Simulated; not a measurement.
# S2CrCu, PBE0: a self-consistent calculation at fixed positions

Program: an electronic-structure code (development build), plane waves with its own PAW datasets. The cell is strained, with displaced atoms. It was generated, and needn't be a real material.

## Input

Lengths are in Å, energies in eV and positions fractional. Keys for the starting density, mixing and convergence are left out.

```yaml
crystal:
  lattice:
    - [1.596843, 2.961891, -0.150043]
    - [-1.8103, 3.08513, -0.118678]
    - [-1.795645, 0.789995, 6.051844]
  atoms:
    - { symbol: S, position: [0.262487, 0.474551, 0.775889] }
    - { symbol: Cr, position: [0.846753, 0.270647, 0.578485] }
    - { symbol: S, position: [0.132059, 0.734638, 0.402035] }
    - { symbol: Cu, position: [0.011404, 0.990536, 0.004226] }
kpoints:
  mp_grid: { grid: [4, 4, 2], shift: [0, 0, 0] }
magnetization:
  spin_polarized: false
scf:
  occupations: { method: fermi_dirac }
hamiltonian:
  pseudopotentials: { kind: paw }
  xc: pbe0
basis:
  ecutwfc: 420
```

## Result

The hybrid ran on the mesh above. Its free energy and density were then corrected to a 6×6×3 mesh, by adding the change that a PBE run showed between the two meshes.

- Free energy: -11805.7422 eV per cell, -2951.4355 eV per atom (its zero depends on the PAW datasets)
- Valence electrons: 45
- k-points at the start of the run: 20
- Spin: not polarised

Electrons near each atom are the smooth valence density's integral over a sphere (radii in Å: S 1.32, Cr 1.40, Cu 1.40). The spheres may overlap, only waves up to 11 Å⁻¹ are summed, and the values aren't ionic charges.

| Atom | Electrons |
|---|---|
| S 1 | 5.76 |
| Cr 2 | 14.14 |
| S 3 | 5.75 |
| Cu 4 | 18.54 |

Long-wave Fourier components of the smooth valence density, as the integral over the cell of the density times exp(-iG·r), in electrons:

| h k l | d, Å | Re | Im |
|---|---|---|---|
| 0 0 1 | 6.061 | 3.45 | 7.37 |
| 0 0 2 | 3.031 | 18.2 | -5.26 |
| 1 1 0 | 3.012 | 23.2 | -1.95 |
| 0 1 1 | 3.002 | 21.8 | 3.54 |
| 0 1 0 | 2.920 | 10.5 | -6.26 |
| 1 0 0 | 2.809 | 20.7 | 2.40 |
| 1 0 -1 | 2.790 | 10.5 | -7.48 |
| 1 1 1 | 2.781 | 8.60 | 5.84 |
| 1 1 -1 | 2.621 | 5.40 | 2.33 |
| 0 1 2 | 2.507 | 6.01 | -3.36 |
| 0 1 -1 | 2.370 | 8.86 | 8.47 |
| 1 0 1 | 2.361 | 5.90 | -4.79 |
| 1 0 -2 | 2.327 | 8.88 | 7.01 |
| 1 1 2 | 2.221 | 10.4 | -8.06 |

This state isn't known to be the ground state. Spin polarisation was switched off, and a magnetic state may lie much lower.
